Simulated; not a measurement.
# LuBi2O3Br, a composed functional: a self-consistent calculation at fixed positions

Program: an electronic-structure code (development build), plane waves with its own PAW datasets. The cell is a crystal's, with a point defect. It was generated, and needn't be a real material.

## Input

Lengths are in Å, energies in eV and positions fractional. Keys for the starting density, mixing and convergence are left out.

```yaml
crystal:
  lattice:
    - [3.850851, 0.011143, 0.006933]
    - [0.011143, 3.856598, -0.002495]
    - [0.016462, -0.005925, 9.277632]
  atoms:
    - { symbol: Lu, position: [0.991627, 0.019082, 0.998365] }
    - { symbol: Bi, position: [0.539152, 0.466722, 0.703474] }
    - { symbol: Bi, position: [0.488577, 0.528329, 0.264013] }
    - { symbol: O, position: [0.012667, 0.519392, 0.851314] }
    - { symbol: O, position: [0.481026, 0.056989, 0.148876] }
    - { symbol: O, position: [0.045862, 0.591443, 0.12954] }
    - { symbol: Br, position: [0.996401, 0.033668, 0.513107] }
kpoints:
  mp_grid: { grid: [5, 5, 2], shift: [0.5, 0.0, 0.5] }
magnetization:
  spin_polarized: false
scf:
  occupations: { method: methfessel_paxton, width: 0.0301 }
  lower_state_search: "off"
hamiltonian:
  pseudopotentials: { kind: paw }
  xc: { exchange: rpbe, correlation: pbe }
basis:
  ecutwfc: 420
```

## Result

- Free energy: -44068.9499 eV per cell, -6295.5643 eV per atom (its zero depends on the PAW datasets)
- Energy extrapolated to zero smearing: -44068.9498 eV per cell
- Valence electrons: 80
- k-points at the start of the run: 25
- Spin: not polarised

Electrons near each atom are the smooth valence density's integral over a sphere (radii in Å: Lu 1.40, Bi 1.40, O 0.95, Br 1.40). The spheres may overlap, only waves up to 11 Å⁻¹ are summed, and the values aren't ionic charges.

| Atom | Electrons |
|---|---|
| Lu 1 | 22.93 |
| Bi 2 | 12.67 |
| Bi 3 | 12.80 |
| O 4 | 5.62 |
| O 5 | 5.72 |
| O 6 | 5.75 |
| Br 7 | 6.09 |

Long-wave Fourier components of the smooth valence density, as its integral over the cell times exp(-iG·r), in electrons:

| h k l | d, Å | Re | Im |
|---|---|---|---|
| 0 0 1 | 9.278 | 23.1 | -3.91 |
| 0 0 2 | 4.639 | 2.06 | -9.88 |
| 0 1 0 | 3.857 | -0.34 | -1.86 |
| 1 0 0 | 3.851 | 9.13 | 0.35 |
| 0 1 -1 | 3.563 | 11.7 | 3.78 |
| 1 0 1 | 3.561 | 17.8 | 4.11 |
| 0 1 1 | 3.559 | 19.0 | -3.63 |
| 1 0 -1 | 3.552 | 25.7 | -6.63 |
| 0 0 3 | 3.092 | 10.6 | 0.83 |
| 1 0 2 | 2.968 | 33.3 | 7.11 |
| 0 1 -2 | 2.967 | 34.3 | -0.68 |
| 0 1 2 | 2.964 | 32.9 | -4.33 |
| 1 0 -2 | 2.958 | 33.9 | -6.64 |
| 1 1 0 | 2.733 | 21.5 | 2.56 |

This state isn't known to be the ground state.
